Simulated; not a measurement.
# C, r2SCAN: a self-consistent calculation at fixed positions

Program: an electronic-structure code (development build), plane waves with its own PAW datasets. The system is an isolated atom, molecule or cluster in a periodic box.

## Input

Lengths are in Å, energies in eV and positions fractional. Keys for the starting density, mixing and convergence are left out.

```yaml
crystal:
  lattice:
    - [9.372412, 0.0, 0.0]
    - [0.0, 8.654063, 0.0]
    - [0.0, 0.0, 8.994451]
  atoms:
    - { symbol: C, position: [0.5, 0.5, 0.5], spin: 2.0 }
kpoints:
  mp_grid: { grid: [1, 1, 1], shift: [0.0, 0.0, 0.0] }
magnetization:
  spin_polarized: true
scf:
  occupations: { method: gaussian, width: 0.059 }
hamiltonian:
  pseudopotentials: { kind: paw }
  xc: r2scan
basis:
  ecutwfc: 500
```

## Result

- Free energy: -244.0541 eV per cell, -244.0541 eV per atom (its zero depends on the PAW datasets)
- Energy extrapolated to zero smearing: -244.0541 eV per cell
- Valence electrons: 4
- k-points at the start of the run: 1 (the crystal's symmetry wasn't imposed)
- Spin: collinear
- Total spin moment of the cell: about 2.0 μB

Electrons near each atom are the smooth valence density's integral over a sphere (radii in Å: C 1.06). The spheres may overlap, only waves up to 11 Å⁻¹ are summed, and the values aren't ionic charges. The spin moments are the program's own, from other spheres that don't overlap.

| Atom | Electrons | Spin moment, μB |
|---|---|---|
| C 1 | 2.90 | 2.00 |

Long-wave Fourier components of the smooth valence density, as its integral over the cell times exp(-iG·r), in electrons:

| h k l | d, Å | Re | Im |
|---|---|---|---|
| 1 0 0 | 9.372 | -3.73 | 0.00 |
| 0 0 1 | 8.995 | -3.70 | 0.00 |
| 0 1 0 | 8.654 | -3.68 | 0.00 |
| 1 0 1 | 6.489 | 3.40 | 0.00 |
| 1 0 -1 | 6.489 | 3.51 | 0.00 |
| 1 1 0 | 6.358 | 3.38 | 0.00 |
| 1 -1 0 | 6.358 | 3.49 | 0.00 |
| 0 1 1 | 6.236 | 3.47 | 0.00 |
| 0 1 -1 | 6.236 | 3.36 | 0.00 |
| 1 1 1 | 5.192 | -3.15 | 0.00 |
| 1 1 -1 | 5.192 | -3.14 | 0.00 |
| 1 -1 1 | 5.192 | -3.14 | 0.00 |
| 1 -1 -1 | 5.192 | -3.35 | 0.00 |
| 2 0 0 | 4.686 | 3.04 | 0.00 |

This state isn't known to be the ground state.
